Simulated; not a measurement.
# MnZn7S8, PBEsol +U: a self-consistent calculation at fixed positions

Program: an electronic-structure code (development build), plane waves with its own PAW datasets. The cell is a crystal's, with a point defect. It was generated, and needn't be a real material.

## Input

Lengths are in Å, energies in eV and positions fractional. Keys for the starting density, mixing and convergence are left out.

```yaml
crystal:
  lattice:
    - [0.0, 5.41645023, 5.41645023]
    - [5.41645023, 0.0, 5.41645023]
    - [5.41645023, 5.41645023, 0.0]
  atoms:
    - { symbol: Mn, position: [0.0, 0.0, 0.0], spin: 4.0 }
    - { symbol: Zn, position: [0.0, 0.0, 0.5] }
    - { symbol: Zn, position: [0.0, 0.5, 0.0] }
    - { symbol: Zn, position: [0.0, 0.5, 0.5] }
    - { symbol: Zn, position: [0.5, 0.0, 0.0] }
    - { symbol: Zn, position: [0.5, 0.0, 0.5] }
    - { symbol: Zn, position: [0.5, 0.5, 0.0] }
    - { symbol: Zn, position: [0.5, 0.5, 0.5] }
    - { symbol: S, position: [0.123854807, 0.123854807, 0.123854807] }
    - { symbol: S, position: [0.123854807, 0.123854807, 0.628435579] }
    - { symbol: S, position: [0.123854807, 0.628435579, 0.123854807] }
    - { symbol: S, position: [0.125, 0.625, 0.625] }
    - { symbol: S, position: [0.628435579, 0.123854807, 0.123854807] }
    - { symbol: S, position: [0.625, 0.125, 0.625] }
    - { symbol: S, position: [0.625, 0.625, 0.125] }
    - { symbol: S, position: [0.625, 0.625, 0.625] }
kpoints:
  mp_grid: { grid: [3, 3, 3], shift: [0.0, 0.0, 0.0] }
magnetization:
  spin_polarized: true
scf:
  occupations: { method: fermi_dirac }
hamiltonian:
  pseudopotentials: { kind: paw }
  xc: pbesol
  hubbard:
    projectors: all-electron-ortho-atomic
    sites: [{ species: Mn, l: d, u_eff: 2.25 }]
basis:
  ecutwfc: 420
total_charge: 1
```

## Result

- Free energy: -33931.7701 eV per cell, -2120.7356 eV per atom (its zero depends on the PAW datasets)
- Energy extrapolated to zero smearing: -33931.7161 eV per cell
- Valence electrons: 146
- k-points at the start of the run: 4
- Spin: collinear
- Total spin moment of the cell: about 4.2 μB

Electrons near each atom are the smooth valence density's integral over a sphere (radii in Å: Mn 1.40, Zn 1.40, S 1.32). The spheres may overlap, only waves up to 11 Å⁻¹ are summed, and the values aren't ionic charges. The spin moments are the program's own, from other spheres that don't overlap.

| Atom | Electrons | Spin moment, μB |
|---|---|---|
| Mn 1 | 14.32 | 3.90 |
| Zn 2 | 11.40 | 0.00 |
| Zn 3 | 11.40 | 0.00 |
| Zn 4 | 11.40 | 0.00 |
| Zn 5 | 11.40 | 0.00 |
| Zn 6 | 11.40 | 0.00 |
| Zn 7 | 11.40 | 0.00 |
| Zn 8 | 11.41 | 0.00 |
| S 9 | 5.40 | -0.05 |
| S 10 | 5.40 | -0.05 |
| S 11 | 5.40 | -0.05 |
| S 12 | 5.38 | -0.02 |
| S 13 | 5.40 | -0.05 |
| S 14 | 5.38 | -0.02 |
| S 15 | 5.38 | -0.02 |
| S 16 | 5.38 | -0.02 |

Eigenvalues of the Hubbard occupation matrices (spin up; spin down):

- Mn 1 3d: 0.95 0.95 0.95 0.99 0.99; 0.05 0.05 0.14 0.14 0.14

Long-wave Fourier components of the smooth valence density, as its integral over the cell times exp(-iG·r), in electrons:

| h k l | d, Å | Re | Im |
|---|---|---|---|
| 0 0 1 | 6.254 | 2.76 | 0.19 |
| 0 1 0 | 6.254 | 2.76 | 0.19 |
| 1 0 0 | 6.254 | 2.76 | 0.19 |
| 1 1 1 | 6.254 | 2.76 | -0.19 |
| 0 1 1 | 5.417 | 2.82 | 0.00 |
| 1 0 1 | 5.417 | 2.82 | 0.00 |
| 1 1 0 | 5.417 | 2.82 | 0.00 |
| 0 1 -1 | 3.830 | 2.23 | 0.00 |
| 1 0 -1 | 3.830 | 2.23 | 0.00 |
| 1 1 2 | 3.830 | 2.23 | 0.00 |
| 1 -1 0 | 3.830 | 2.23 | 0.00 |
| 1 2 1 | 3.830 | 2.23 | 0.00 |
| 2 1 1 | 3.830 | 2.23 | 0.00 |
| 0 1 2 | 3.266 | 2.05 | -0.03 |

This state isn't known to be the ground state.
